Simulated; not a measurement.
# Ba4O12Mn2W2, PBE +U: a self-consistent calculation at fixed positions

Program: an electronic-structure code (development build), plane waves with its own PAW datasets. The cell matches entry 1528638 of the Crystallography Open Database, at 1.014 times its volume per atom.

## Input

Lengths are in Å, energies in eV and positions fractional. Keys for the starting density, mixing and convergence are left out.

```yaml
crystal:
  lattice:
    - [0.0, 8.23131172, 8.23131172]
    - [4.11565586, 0.0, 4.11565586]
    - [4.11565586, 4.11565586, 0.0]
  atoms:
    - { symbol: Ba, position: [0.125, 0.25, 0.25] }
    - { symbol: Ba, position: [0.625, 0.25, 0.25] }
    - { symbol: Ba, position: [0.375, 0.75, 0.75] }
    - { symbol: Ba, position: [0.875, 0.75, 0.75] }
    - { symbol: O, position: [0.375, 0.25, 0.25] }
    - { symbol: O, position: [0.875, 0.25, 0.25] }
    - { symbol: O, position: [0.125, 0.75, 0.25] }
    - { symbol: O, position: [0.625, 0.75, 0.25] }
    - { symbol: O, position: [0.125, 0.75, 0.75] }
    - { symbol: O, position: [0.625, 0.75, 0.75] }
    - { symbol: O, position: [0.375, 0.25, 0.75] }
    - { symbol: O, position: [0.875, 0.25, 0.75] }
    - { symbol: O, position: [0.125, 0.25, 0.75] }
    - { symbol: O, position: [0.625, 0.25, 0.75] }
    - { symbol: O, position: [0.375, 0.75, 0.25] }
    - { symbol: O, position: [0.875, 0.75, 0.25] }
    - { symbol: Mn, position: [0.0, 0.0, 0.0] }
    - { symbol: Mn, position: [0.5, 0.0, 0.0] }
    - { symbol: W, position: [0.25, 0.5, 0.5] }
    - { symbol: W, position: [0.75, 0.5, 0.5] }
kpoints:
  mp_grid: { grid: [2, 4, 4], shift: [0.0, 0.0, 0.0] }
magnetization:
  spin_polarized: true
scf:
  occupations: { method: fermi_dirac }
hamiltonian:
  pseudopotentials: { kind: paw }
  xc: pbe
  hubbard:
    projectors: all-electron-ortho-atomic
    sites:
      - { species: Mn, l: d, u_eff: 2.6 }
      - { species: W, l: d, u_eff: 1.46 }
basis:
  ecutwfc: 420
```

## Result

- Free energy: -59186.9424 eV per cell, -2959.3471 eV per atom (its zero depends on the PAW datasets)
- Energy extrapolated to zero smearing: -59186.8837 eV per cell
- Valence electrons: 170
- k-points at the start of the run: 20 (the crystal's symmetry wasn't imposed)
- Spin: collinear
- Total spin moment of the cell: about -9.4 μB

Electrons near each atom are the smooth valence density's integral over a sphere (radii in Å: Ba 1.40, O 0.95, Mn 1.40, W 1.40). The spheres may overlap, only waves up to 11 Å⁻¹ are summed, and the values aren't ionic charges. The spin moments are the program's own, from other spheres that don't overlap.

| Atom | Electrons | Spin moment, μB |
|---|---|---|
| Ba 1 | 7.39 | 0.00 |
| Ba 2 | 7.39 | 0.00 |
| Ba 3 | 7.39 | 0.00 |
| Ba 4 | 7.39 | 0.00 |
| O 5 | 5.67 | -0.02 |
| O 6 | 5.67 | -0.02 |
| O 7 | 5.67 | -0.02 |
| O 8 | 5.67 | -0.02 |
| O 9 | 5.67 | -0.02 |
| O 10 | 5.67 | -0.02 |
| O 11 | 5.67 | -0.02 |
| O 12 | 5.67 | -0.02 |
| O 13 | 5.67 | -0.02 |
| O 14 | 5.67 | -0.02 |
| O 15 | 5.67 | -0.02 |
| O 16 | 5.67 | -0.02 |
| Mn 17 | 14.65 | -3.90 |
| Mn 18 | 14.65 | -3.90 |
| W 19 | 12.53 | -0.04 |
| W 20 | 12.53 | -0.04 |

Long-wave Fourier components of the smooth valence density, as the integral over the cell of the density times exp(-iG·r), in electrons:

| h k l | d, Å | Re | Im |
|---|---|---|---|
| 0 0 1 | 4.752 | 4.64 | 0.00 |
| 0 1 0 | 4.752 | 4.64 | 0.00 |
| 2 0 0 | 4.752 | 4.64 | 0.00 |
| 2 1 1 | 4.752 | 4.64 | 0.00 |
| 0 1 1 | 4.116 | 41.9 | 0.00 |
| 2 0 1 | 4.116 | 41.9 | 0.00 |
| 2 1 0 | 4.116 | 41.9 | 0.00 |
| 0 1 -1 | 2.910 | 29.2 | 0.00 |
| 2 0 -1 | 2.910 | 29.2 | 0.00 |
| 2 1 2 | 2.910 | 29.2 | 0.00 |
| 2 2 1 | 2.910 | 29.2 | 0.00 |
| 2 -1 0 | 2.910 | 29.2 | 0.00 |
| 4 1 1 | 2.910 | 29.2 | 0.00 |
| 0 1 2 | 2.482 | 7.08 | 0.00 |

This state isn't known to be the ground state.
